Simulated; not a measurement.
# SrIBi, PBE: a self-consistent calculation at fixed positions

Program: an electronic-structure code (development build), plane waves with its own PAW datasets. The cell is a known structure type with other elements put in, then strained and with its atoms displaced. It was generated, and needn't be a real material.

## Input

Lengths are in Å, energies in eV and positions fractional. Keys for the starting density, mixing and convergence are left out.

```yaml
crystal:
  lattice:
    - [4.505842, -0.00914, -0.019994]
    - [-2.260836, 3.865528, 0.067843]
    - [-0.031445, 0.105048, 6.826486]
  atoms:
    - { symbol: Sr, position: [0.611032, 0.273782, 0.400074] }
    - { symbol: I, position: [0.416724, 0.718349, 0.691235] }
    - { symbol: Bi, position: [0.06293, 0.064249, 0.021474] }
kpoints:
  mp_grid: { grid: [5, 5, 3], shift: [0.5, 0.5, 0.0] }
magnetization:
  spin_polarized: false
scf:
  occupations: { method: fermi_dirac }
  lower_state_search: "off"
hamiltonian:
  pseudopotentials: { kind: paw }
  xc: pbe
basis:
  ecutwfc: 420
```

## Result

- Free energy: -23454.8058 eV per cell, -7818.2686 eV per atom (its zero depends on the PAW datasets)
- Energy extrapolated to zero smearing: -23454.7539 eV per cell
- Valence electrons: 42
- k-points at the start of the run: 38
- Spin: not polarised

Electrons near each atom are the smooth valence density's integral over a sphere (radii in Å: Sr 1.40, I 1.40, Bi 1.40). The spheres may overlap, only waves up to 11 Å⁻¹ are summed, and the values aren't ionic charges.

| Atom | Electrons |
|---|---|
| Sr 1 | 8.04 |
| I 2 | 15.17 |
| Bi 3 | 12.74 |

Long-wave Fourier components of the smooth valence density, as its integral over the cell times exp(-iG·r), in electrons:

| h k l | d, Å | Re | Im |
|---|---|---|---|
| 0 0 1 | 6.824 | 0.81 | 7.50 |
| 1 -1 0 | 3.898 | 2.97 | 6.62 |
| 1 0 0 | 3.885 | -5.97 | -6.12 |
| 0 1 0 | 3.860 | 5.88 | 2.19 |
| 1 -1 -1 | 3.419 | 24.9 | 2.79 |
| 0 0 2 | 3.412 | 1.88 | -5.00 |
| 0 1 1 | 3.404 | -4.25 | -5.96 |
| 1 0 1 | 3.387 | 21.6 | -11.9 |
| 1 0 -1 | 3.365 | 8.16 | 3.68 |
| 1 -1 1 | 3.352 | -0.18 | -3.10 |
| 0 1 -1 | 3.317 | 22.8 | -0.57 |
| 1 -1 -2 | 2.597 | -1.11 | -5.45 |
| 0 1 2 | 2.596 | 15.7 | -11.0 |
| 1 0 2 | 2.573 | 4.42 | 2.45 |

This state isn't known to be the ground state.
